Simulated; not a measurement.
# Ga4Pt12, r2SCAN: a self-consistent calculation at fixed positions

Program: an electronic-structure code (development build), plane waves with its own PAW datasets. The cell matches entry 1523390 of the Crystallography Open Database, at 1.040 times its volume per atom.

## Input

Lengths are in Å, energies in eV and positions fractional. Keys for the starting density, mixing and convergence are left out.

```yaml
crystal:
  lattice:
    - [5.54356142, 0.0, 0.0]
    - [0.0, 5.54356142, 0.0]
    - [0.0, 0.0, 7.98869312]
  atoms:
    - { symbol: Ga, position: [0.0, 0.5, 0.258] }
    - { symbol: Ga, position: [0.5, 0.0, 0.258] }
    - { symbol: Ga, position: [0.5, 0.0, 0.742] }
    - { symbol: Ga, position: [0.0, 0.5, 0.742] }
    - { symbol: Pt, position: [0.231, 0.731, 0.0] }
    - { symbol: Pt, position: [0.269, 0.231, 0.0] }
    - { symbol: Pt, position: [0.769, 0.269, 0.0] }
    - { symbol: Pt, position: [0.731, 0.769, 0.0] }
    - { symbol: Pt, position: [0.0, 0.0, 0.251] }
    - { symbol: Pt, position: [0.5, 0.5, 0.749] }
    - { symbol: Pt, position: [0.0, 0.0, 0.749] }
    - { symbol: Pt, position: [0.5, 0.5, 0.251] }
    - { symbol: Pt, position: [0.29, 0.79, 0.5] }
    - { symbol: Pt, position: [0.21, 0.29, 0.5] }
    - { symbol: Pt, position: [0.71, 0.21, 0.5] }
    - { symbol: Pt, position: [0.79, 0.71, 0.5] }
kpoints:
  mp_grid: { grid: [3, 3, 3], shift: [0.0, 0.0, 0.5] }
magnetization:
  spin_polarized: false
scf:
  occupations: { method: fermi_dirac, width: 0.0137 }
  lower_state_search: "off"
hamiltonian:
  pseudopotentials: { kind: paw }
  xc: r2scan
basis:
  ecutwfc: 500
```

## Result

- Free energy: -165609.9440 eV per cell, -10350.6215 eV per atom (its zero depends on the PAW datasets)
- Energy extrapolated to zero smearing: -165609.9431 eV per cell
- Valence electrons: 268
- k-points at the start of the run: 6
- Spin: not polarised

Electrons near each atom are the smooth valence density's integral over a sphere (radii in Å: Ga 1.40, Pt 1.40). The spheres may overlap, only waves up to 11 Å⁻¹ are summed, and the values aren't ionic charges.

| Atom | Electrons |
|---|---|
| Ga 1 | 12.17 |
| Ga 2 | 12.17 |
| Ga 3 | 12.17 |
| Ga 4 | 12.17 |
| Pt 5 | 17.05 |
| Pt 6 | 17.05 |
| Pt 7 | 17.05 |
| Pt 8 | 17.05 |
| Pt 9 | 17.05 |
| Pt 10 | 17.05 |
| Pt 11 | 17.05 |
| Pt 12 | 17.05 |
| Pt 13 | 17.13 |
| Pt 14 | 17.13 |
| Pt 15 | 17.13 |
| Pt 16 | 17.13 |

Long-wave Fourier components of the smooth valence density, as its integral over the cell times exp(-iG·r), in electrons:

| h k l | d, Å | Re | Im |
|---|---|---|---|
| 0 0 1 | 7.989 | -2.85 | 0.00 |
| 0 0 2 | 3.994 | 12.5 | 0.00 |
| 1 1 0 | 3.920 | 7.96 | 0.00 |
| 1 -1 0 | 3.920 | 7.96 | 0.00 |
| 1 1 1 | 3.519 | 4.03 | 0.00 |
| 1 1 -1 | 3.519 | 4.03 | 0.00 |
| 1 -1 1 | 3.519 | 4.03 | 0.00 |
| 1 -1 -1 | 3.519 | 4.03 | 0.00 |
| 1 1 2 | 2.798 | -9.11 | 0.00 |
| 1 1 -2 | 2.798 | -9.11 | 0.00 |
| 1 -1 2 | 2.798 | -9.11 | 0.00 |
| 1 -1 -2 | 2.798 | -9.11 | 0.00 |
| 0 2 0 | 2.772 | 0.56 | 0.00 |
| 2 0 0 | 2.772 | 0.56 | 0.00 |

This state isn't known to be the ground state.
